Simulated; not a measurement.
# F12Mo2Na2, RPBE: a self-consistent calculation at fixed positions

Program: an electronic-structure code (development build), plane waves with its own PAW datasets. The cell is a slab in vacuum. It was generated, and needn't be a real material.

## Input

Lengths are in Å, energies in eV and positions fractional. Keys for the starting density, mixing and convergence are left out.

```yaml
crystal:
  lattice:
    - [5.639979, 0.0, 0.0]
    - [2.777983, -4.919776, 0.0]
    - [0.0, 0.0, 19.5975]
  atoms:
    - { symbol: F, position: [0.09015, 0.516108, 0.209602] }
    - { symbol: F, position: [0.427081, 0.851999, 0.449728] }
    - { symbol: F, position: [0.890504, 0.312562, 0.071287] }
    - { symbol: F, position: [0.238728, 0.659068, 0.312354] }
    - { symbol: F, position: [0.314136, 0.907667, 0.075878] }
    - { symbol: F, position: [0.63777, 0.229193, 0.307471] }
    - { symbol: F, position: [0.497759, 0.094553, 0.211121] }
    - { symbol: F, position: [0.841988, 0.413483, 0.445441] }
    - { symbol: F, position: [0.879122, 0.901342, 0.073231] }
    - { symbol: F, position: [0.225193, 0.2222, 0.310813] }
    - { symbol: F, position: [0.511811, 0.508508, 0.213675] }
    - { symbol: F, position: [0.834677, 0.867584, 0.448525] }
    - { symbol: Mo, position: [0.029306, 0.028375, 0.023245], spin: 2.0 }
    - { symbol: Mo, position: [0.369994, 0.357169, 0.260931], spin: 2.0 }
    - { symbol: Na, position: [0.6968, 0.698368, 0.145109] }
    - { symbol: Na, position: [0.047805, 0.027311, 0.378897] }
kpoints:
  mp_grid: { grid: [4, 4, 1], shift: [0.0, 0.5, 0.0] }
magnetization:
  spin_polarized: true
scf:
  occupations: { method: fermi_dirac, width: 0.0118 }
hamiltonian:
  pseudopotentials: { kind: paw }
  xc: rpbe
basis:
  ecutwfc: 420
```

## Result

- Free energy: -22617.9268 eV per cell, -1413.6204 eV per atom (its zero depends on the PAW datasets)
- Energy extrapolated to zero smearing: -22617.9243 eV per cell
- Valence electrons: 130
- k-points at the start of the run: 8
- Spin: collinear
- Total spin moment of the cell: about 5.8 μB

Electrons near each atom are the smooth valence density's integral over a sphere (radii in Å: F 0.96, Mo 1.40, Na 1.40). The spheres may overlap, only waves up to 11 Å⁻¹ are summed, and the values aren't ionic charges. The spin moments are the program's own, from other spheres that don't overlap.

| Atom | Electrons | Spin moment, μB |
|---|---|---|
| F 1 | 6.91 | 0.00 |
| F 2 | 6.41 | 0.64 |
| F 3 | 6.91 | 0.10 |
| F 4 | 6.82 | 0.02 |
| F 5 | 6.86 | 0.09 |
| F 6 | 7.00 | 0.00 |
| F 7 | 7.02 | 0.03 |
| F 8 | 6.42 | 0.61 |
| F 9 | 6.93 | 0.10 |
| F 10 | 6.92 | 0.03 |
| F 11 | 6.93 | 0.02 |
| F 12 | 6.42 | 0.62 |
| Mo 13 | 14.66 | 1.00 |
| Mo 14 | 17.66 | 0.19 |
| Na 15 | 8.31 | 0.00 |
| Na 16 | 8.37 | 0.00 |

Long-wave Fourier components of the smooth valence density, as the integral over the cell of the density times exp(-iG·r), in electrons:

| h k l | d, Å | Re | Im |
|---|---|---|---|
| 0 0 1 | 19.598 | 7.43 | -84.4 |
| 0 0 2 | 9.799 | -6.15 | -1.08 |
| 0 0 3 | 6.532 | 8.09 | -16.1 |
| 0 1 0 | 4.920 | 10.8 | -5.94 |
| 1 0 0 | 4.911 | 6.18 | -4.87 |
| 0 0 4 | 4.899 | 16.2 | -7.48 |
| 1 1 0 | 4.875 | 9.55 | -1.30 |
| 0 1 1 | 4.772 | -2.65 | 6.86 |
| 0 1 -1 | 4.772 | 17.3 | -5.05 |
| 1 0 1 | 4.764 | -1.51 | 10.5 |
| 1 0 -1 | 4.764 | 18.9 | -6.95 |
| 1 1 1 | 4.731 | 16.8 | -4.83 |
| 1 1 -1 | 4.731 | -5.26 | -4.83 |
| 0 1 2 | 4.397 | 40.6 | 20.6 |

This state isn't known to be the ground state.
